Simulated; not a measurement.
# BeK4As2, PBEsol: a self-consistent calculation at fixed positions

Program: an electronic-structure code (development build), plane waves with its own PAW datasets. The cell matches entry 8104384 of the Crystallography Open Database, at 1.021 times its volume per atom.

## Input

Lengths are in Å, energies in eV and positions fractional. Keys for the starting density, mixing and convergence are left out.

```yaml
crystal:
  lattice:
    - [2.85982, 4.953353, 0.0]
    - [-2.85982, 4.953353, 0.0]
    - [0.0, -3.302232, 8.658952]
  atoms:
    - { symbol: Be, position: [0.0, 0.0, 0.0] }
    - { symbol: K, position: [0.37615, 0.37615, 0.12845] }
    - { symbol: K, position: [0.62385, 0.62385, 0.87155] }
    - { symbol: As, position: [0.07985, 0.07985, 0.23955] }
    - { symbol: As, position: [0.92015, 0.92015, 0.76045] }
    - { symbol: K, position: [0.20833, 0.20833, 0.62499] }
    - { symbol: K, position: [0.79167, 0.79167, 0.37501] }
kpoints:
  mp_grid: { grid: [4, 4, 2], shift: [0.0, 0.0, 0.5] }
magnetization:
  spin_polarized: false
scf:
  occupations: { method: fermi_dirac }
  lower_state_search: "off"
hamiltonian:
  pseudopotentials: { kind: paw }
  xc: pbesol
basis:
  ecutwfc: 420
```

## Result

- Free energy: -15783.2007 eV per cell, -2254.7430 eV per atom (its zero depends on the PAW datasets)
- Energy extrapolated to zero smearing: -15783.1999 eV per cell
- Valence electrons: 68
- k-points at the start of the run: 10
- Spin: not polarised

Electrons near each atom are the smooth valence density's integral over a sphere (radii in Å: Be 1.31, K 1.40, As 1.40). The spheres may overlap, only waves up to 11 Å⁻¹ are summed, and the values aren't ionic charges.

| Atom | Electrons |
|---|---|
| Be 1 | 2.04 |
| K 2 | 7.83 |
| K 3 | 7.83 |
| As 4 | 14.08 |
| As 5 | 14.08 |
| K 6 | 7.83 |
| K 7 | 7.83 |

Long-wave Fourier components of the smooth valence density, as its integral over the cell times exp(-iG·r), in electrons:

| h k l | d, Å | Re | Im |
|---|---|---|---|
| 0 0 1 | 8.659 | 3.39 | 0.00 |
| 1 0 0 | 4.866 | 17.7 | 0.00 |
| 1 1 -1 | 4.866 | 17.7 | 0.00 |
| 0 1 0 | 4.866 | 17.7 | 0.00 |
| 1 0 -1 | 4.628 | 3.37 | 0.00 |
| 1 1 0 | 4.628 | 3.37 | 0.00 |
| 0 1 -1 | 4.628 | 3.37 | 0.00 |
| 0 0 2 | 4.330 | -24.2 | 0.00 |
| 0 1 1 | 3.938 | -15.3 | 0.00 |
| 1 0 1 | 3.938 | -15.3 | 0.00 |
| 1 1 -2 | 3.938 | -15.3 | 0.00 |
| 0 1 -2 | 3.585 | 2.35 | 0.00 |
| 1 0 -2 | 3.585 | 2.35 | 0.00 |
| 1 1 1 | 3.585 | 2.35 | 0.00 |

This state isn't known to be the ground state.
